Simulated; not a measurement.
# CdSnNa2S4, PBE: a self-consistent calculation at fixed positions

Program: an electronic-structure code (development build), plane waves with its own PAW datasets. The cell matches entry 7011307 of the Crystallography Open Database, at 1.006 times its volume per atom.

## Input

Lengths are in Å, energies in eV and positions fractional. Keys for the starting density, mixing and convergence are left out.

```yaml
crystal:
  lattice:
    - [4.650402, 4.720042, 0.0]
    - [4.650402, -4.720042, 0.0]
    - [4.657516, 0.0, -4.685242]
  atoms:
    - { symbol: Cd, position: [0.0054, 0.9946, 0.5] }
    - { symbol: Sn, position: [0.25505, 0.74495, 0.0] }
    - { symbol: Na, position: [0.7966, 0.2034, 0.0] }
    - { symbol: Na, position: [0.5373, 0.4627, 0.5] }
    - { symbol: S, position: [0.6156, 0.8502, 0.9741] }
    - { symbol: S, position: [0.1498, 0.3844, 0.0259] }
    - { symbol: S, position: [0.3335, 0.0803, 0.5618] }
    - { symbol: S, position: [0.9197, 0.6665, 0.4382] }
kpoints:
  mp_grid: { grid: [4, 4, 4], shift: [0.0, 0.0, 0.0] }
magnetization:
  spin_polarized: false
scf:
  occupations: { method: fermi_dirac }
  lower_state_search: "off"
hamiltonian:
  pseudopotentials: { kind: paw }
  xc: pbe
basis:
  ecutwfc: 420
```

## Result

- Free energy: -20865.9238 eV per cell, -2608.2405 eV per atom (its zero depends on the PAW datasets)
- Energy extrapolated to zero smearing: -20865.9238 eV per cell
- Valence electrons: 76
- k-points at the start of the run: 24
- Spin: not polarised

Electrons near each atom are the smooth valence density's integral over a sphere (radii in Å: Cd 1.40, Sn 1.40, Na 1.40, S 1.32). The spheres may overlap, only waves up to 11 Å⁻¹ are summed, and the values aren't ionic charges.

| Atom | Electrons |
|---|---|
| Cd 1 | 18.79 |
| Sn 2 | 12.43 |
| Na 3 | 8.21 |
| Na 4 | 8.33 |
| S 5 | 5.38 |
| S 6 | 5.38 |
| S 7 | 5.38 |
| S 8 | 5.38 |

Long-wave Fourier components of the smooth valence density, as its integral over the cell times exp(-iG·r), in electrons:

| h k l | d, Å | Re | Im |
|---|---|---|---|
| 0 1 1 | 5.412 | -8.80 | 7.54 |
| 1 0 1 | 5.412 | -8.80 | -7.54 |
| 0 1 0 | 5.407 | 12.5 | 5.05 |
| 1 0 0 | 5.407 | 12.5 | -5.05 |
| 1 -1 0 | 4.720 | 7.01 | 0.28 |
| 0 0 1 | 4.685 | -5.46 | 0.00 |
| 1 1 1 | 4.650 | -5.50 | 0.00 |
| 1 -1 1 | 3.325 | -34.2 | 20.4 |
| 1 -1 -1 | 3.325 | -34.2 | 20.4 |
| 0 2 1 | 3.313 | -35.5 | 3.50 |
| 2 0 1 | 3.313 | -35.5 | -3.50 |
| 1 1 2 | 3.303 | 25.4 | 0.00 |
| 1 1 0 | 3.298 | 25.3 | 0.00 |
| 1 -2 -1 | 2.841 | -11.8 | -0.89 |

This state isn't known to be the ground state.
